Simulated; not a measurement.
# Ni3Sn, PBE: a self-consistent calculation at fixed positions

Program: an electronic-structure code (development build), plane waves with its own PAW datasets. The cell is a known structure type with other elements put in, at an estimated volume. It was generated, and needn't be a real material.

## Input

Lengths are in Å, energies in eV and positions fractional. Keys for the starting density, mixing and convergence are left out.

```yaml
crystal:
  lattice:
    - [3.784172, 0.0, 0.0]
    - [0.0, 3.784172, 0.0]
    - [0.0, 0.0, 3.784172]
  atoms:
    - { symbol: Ni, position: [0.5, 0.5, 0.0] }
    - { symbol: Ni, position: [0.0, 0.5, 0.5] }
    - { symbol: Ni, position: [0.5, 0.0, 0.5] }
    - { symbol: Sn, position: [0.0, 0.0, 0.0] }
kpoints:
  mp_grid: { grid: [5, 5, 5], shift: [0.0, 0.0, 0.0] }
magnetization:
  spin_polarized: false
scf:
  occupations: { method: cold, width: 0.1513 }
  lower_state_search: "off"
hamiltonian:
  pseudopotentials: { kind: paw }
  xc: pbe
basis:
  ecutwfc: 420
```

## Result

- Free energy: -23544.0179 eV per cell, -5886.0045 eV per atom (its zero depends on the PAW datasets)
- Energy extrapolated to zero smearing: -23544.0240 eV per cell
- Valence electrons: 68
- k-points at the start of the run: 10
- Spin: not polarised

Electrons near each atom are the smooth valence density's integral over a sphere (radii in Å: Ni 1.38, Sn 1.40). The spheres may overlap, only waves up to 11 Å⁻¹ are summed, and the values aren't ionic charges.

| Atom | Electrons |
|---|---|
| Ni 1 | 17.70 |
| Ni 2 | 17.70 |
| Ni 3 | 17.70 |
| Sn 4 | 12.53 |

Long-wave Fourier components of the smooth valence density, as its integral over the cell times exp(-iG·r), in electrons:

| h k l | d, Å | Re | Im |
|---|---|---|---|
| 0 0 1 | 3.784 | -5.33 | 0.00 |
| 0 1 0 | 3.784 | -5.33 | 0.00 |
| 1 0 0 | 3.784 | -5.33 | 0.00 |
| 0 1 1 | 2.676 | -5.48 | 0.00 |
| 0 1 -1 | 2.676 | -5.48 | 0.00 |
| 1 0 1 | 2.676 | -5.48 | 0.00 |
| 1 0 -1 | 2.676 | -5.48 | 0.00 |
| 1 1 0 | 2.676 | -5.48 | 0.00 |
| 1 -1 0 | 2.676 | -5.48 | 0.00 |
| 1 1 1 | 2.185 | 39.5 | 0.00 |
| 1 1 -1 | 2.185 | 39.5 | 0.00 |
| 1 -1 1 | 2.185 | 39.5 | 0.00 |
| 1 -1 -1 | 2.185 | 39.5 | 0.00 |
| 0 0 2 | 1.892 | 34.7 | 0.00 |

This state isn't known to be the ground state.
